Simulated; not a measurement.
# B2Re6, PBEsol with spin-orbit coupling: a self-consistent calculation at fixed positions

Program: an electronic-structure code (development build), plane waves with its own PAW datasets. The cell is strained, with displaced atoms. It was generated, and needn't be a real material.

## Input

Lengths are in Å, energies in eV and positions fractional. Keys for the starting density, mixing and convergence are left out.

```yaml
crystal:
  lattice:
    - [2.895638, 0.019979, 0.029427]
    - [1.415628, -4.607907, 0.143929]
    - [-0.073905, 0.201406, -7.424381]
  atoms:
    - { symbol: B, position: [0.692547, 0.525474, 0.734018] }
    - { symbol: B, position: [0.296427, 0.508746, 0.248639] }
    - { symbol: Re, position: [0.394392, 0.149765, 0.79143], spin: 2, spin_axis: [-0.00995, 0.02712, -0.99958] }
    - { symbol: Re, position: [0.535252, 0.889716, 0.248649], spin: 2, spin_axis: [-0.00995, 0.02712, -0.99958] }
    - { symbol: Re, position: [0.042023, 0.742856, 0.91452], spin: 2, spin_axis: [-0.00995, 0.02712, -0.99958] }
    - { symbol: Re, position: [0.883285, 0.244918, 0.461074], spin: 2, spin_axis: [-0.00995, 0.02712, -0.99958] }
    - { symbol: Re, position: [0.826746, 0.254452, 0.055815], spin: 2, spin_axis: [-0.00995, 0.02712, -0.99958] }
    - { symbol: Re, position: [0.138189, 0.759666, 0.565467], spin: 2, spin_axis: [-0.00995, 0.02712, -0.99958] }
kpoints:
  mp_grid: { grid: [6, 4, 3], shift: [0.0, 0.5, 0.5] }
magnetization:
  noncollinear: true
  spin_orbit: true
scf:
  occupations: { method: fermi_dirac }
hamiltonian:
  pseudopotentials: { kind: paw_fr }
  xc: pbesol
basis:
  ecutwfc: 420
```

## Result

- Free energy: -64886.0559 eV per cell, -8110.7570 eV per atom (its zero depends on the PAW datasets)
- Energy extrapolated to zero smearing: -64885.9800 eV per cell
- Valence electrons: 96
- k-points at the start of the run: 72
- Spin: spinor wavefunctions, with every site's spin moment under 0.01 μB

Electrons near each atom are the smooth valence density's integral over a sphere (radii in Å: B 1.15, Re 1.40). The spheres may overlap, only waves up to 11 Å⁻¹ are summed, and the values aren't ionic charges.

| Atom | Electrons |
|---|---|
| B 1 | 3.44 |
| B 2 | 3.01 |
| Re 3 | 14.34 |
| Re 4 | 14.01 |
| Re 5 | 14.29 |
| Re 6 | 14.02 |
| Re 7 | 14.29 |
| Re 8 | 14.16 |

Long-wave Fourier components of the smooth valence density, as its integral over the cell times exp(-iG·r), in electrons:

| h k l | d, Å | Re | Im |
|---|---|---|---|
| 0 0 1 | 7.415 | 2.16 | 3.94 |
| 0 1 0 | 4.612 | 11.6 | -1.47 |
| 0 1 -1 | 4.017 | 1.28 | -0.36 |
| 0 1 1 | 3.823 | -0.77 | -4.41 |
| 0 0 2 | 3.707 | 5.80 | 4.15 |
| 0 1 -2 | 2.971 | -8.18 | -6.07 |
| 0 1 2 | 2.815 | -6.31 | -1.58 |
| 1 0 0 | 2.774 | 7.09 | 1.01 |
| 1 1 0 | 2.751 | 6.12 | 1.30 |
| 1 1 -1 | 2.610 | 5.90 | 5.05 |
| 1 0 -1 | 2.601 | -11.7 | -0.90 |
| 1 0 1 | 2.595 | 8.11 | 7.68 |
| 1 1 1 | 2.549 | -14.7 | 3.46 |
| 0 0 3 | 2.472 | -8.49 | 4.52 |

This state isn't known to be the ground state.
